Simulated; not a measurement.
# YRu2Ge2, BLYP with spin-orbit coupling: a self-consistent calculation at fixed positions

Program: an electronic-structure code (development build), plane waves with its own PAW datasets. The cell is strained, with displaced atoms. It was generated, and needn't be a real material.

## Input

Lengths are in Å, energies in eV and positions fractional. Keys for the starting density, mixing and convergence are left out.

```yaml
crystal:
  lattice:
    - [-0.011359, 4.050323, 0.047839]
    - [4.133998, -0.011359, -0.164693]
    - [2.253045, 1.963791, -4.848442]
  atoms:
    - { symbol: "Y", position: [0.004834, 0.010504, 0.000531] }
    - { symbol: Ru, position: [0.737644, 0.251939, 0.482297], spin: 2, spin_axis: [0.39558, 0.34479, -0.85126] }
    - { symbol: Ru, position: [0.247744, 0.760229, 0.499001], spin: 2, spin_axis: [0.39558, 0.34479, -0.85126] }
    - { symbol: Ge, position: [0.392484, 0.379535, 0.247424] }
    - { symbol: Ge, position: [0.660668, 0.641119, 0.721972] }
kpoints:
  mp_grid: { grid: [5, 5, 4], shift: [0.5, 0.0, 0.0] }
magnetization:
  noncollinear: true
  spin_orbit: true
scf:
  occupations: { method: fermi_dirac, width: 0.0269 }
hamiltonian:
  pseudopotentials: { kind: paw_fr }
  xc: blyp
basis:
  ecutwfc: 420
```

## Result

- Free energy: -24261.5369 eV per cell, -4852.3074 eV per atom (its zero depends on the PAW datasets)
- Energy extrapolated to zero smearing: -24261.5336 eV per cell
- Valence electrons: 71
- k-points at the start of the run: 100
- Spin: spinor wavefunctions, with every site's spin moment under 0.01 μB

Electrons near each atom are the smooth valence density's integral over a sphere (radii in Å: Y 1.40, Ru 1.40, Ge 1.40). The spheres may overlap, only waves up to 11 Å⁻¹ are summed, and the values aren't ionic charges.

| Atom | Electrons |
|---|---|
| Y 1 | 8.98 |
| Ru 2 | 15.76 |
| Ru 3 | 15.70 |
| Ge 4 | 13.95 |
| Ge 5 | 13.97 |

Long-wave Fourier components of the smooth valence density, as its integral over the cell times exp(-iG·r), in electrons:

| h k l | d, Å | Re | Im |
|---|---|---|---|
| 0 0 1 | 4.778 | -20.1 | -1.74 |
| 0 1 1 | 3.901 | -10.0 | -0.98 |
| 1 0 0 | 3.760 | -8.40 | 2.17 |
| 1 0 1 | 3.698 | -6.44 | 1.03 |
| 0 1 0 | 3.681 | -7.60 | 0.49 |
| 1 -1 0 | 2.895 | 5.19 | -3.38 |
| 1 1 1 | 2.883 | 5.19 | -4.35 |
| 0 1 2 | 2.624 | 20.7 | 1.65 |
| 1 -1 -1 | 2.560 | 19.1 | 0.95 |
| 1 0 -1 | 2.532 | 17.3 | -3.73 |
| 1 1 2 | 2.513 | 18.8 | 1.64 |
| 1 0 2 | 2.476 | 15.3 | -0.17 |
| 0 1 -1 | 2.429 | 17.5 | -2.42 |
| 1 1 0 | 2.427 | 17.8 | 0.12 |

This state isn't known to be the ground state.
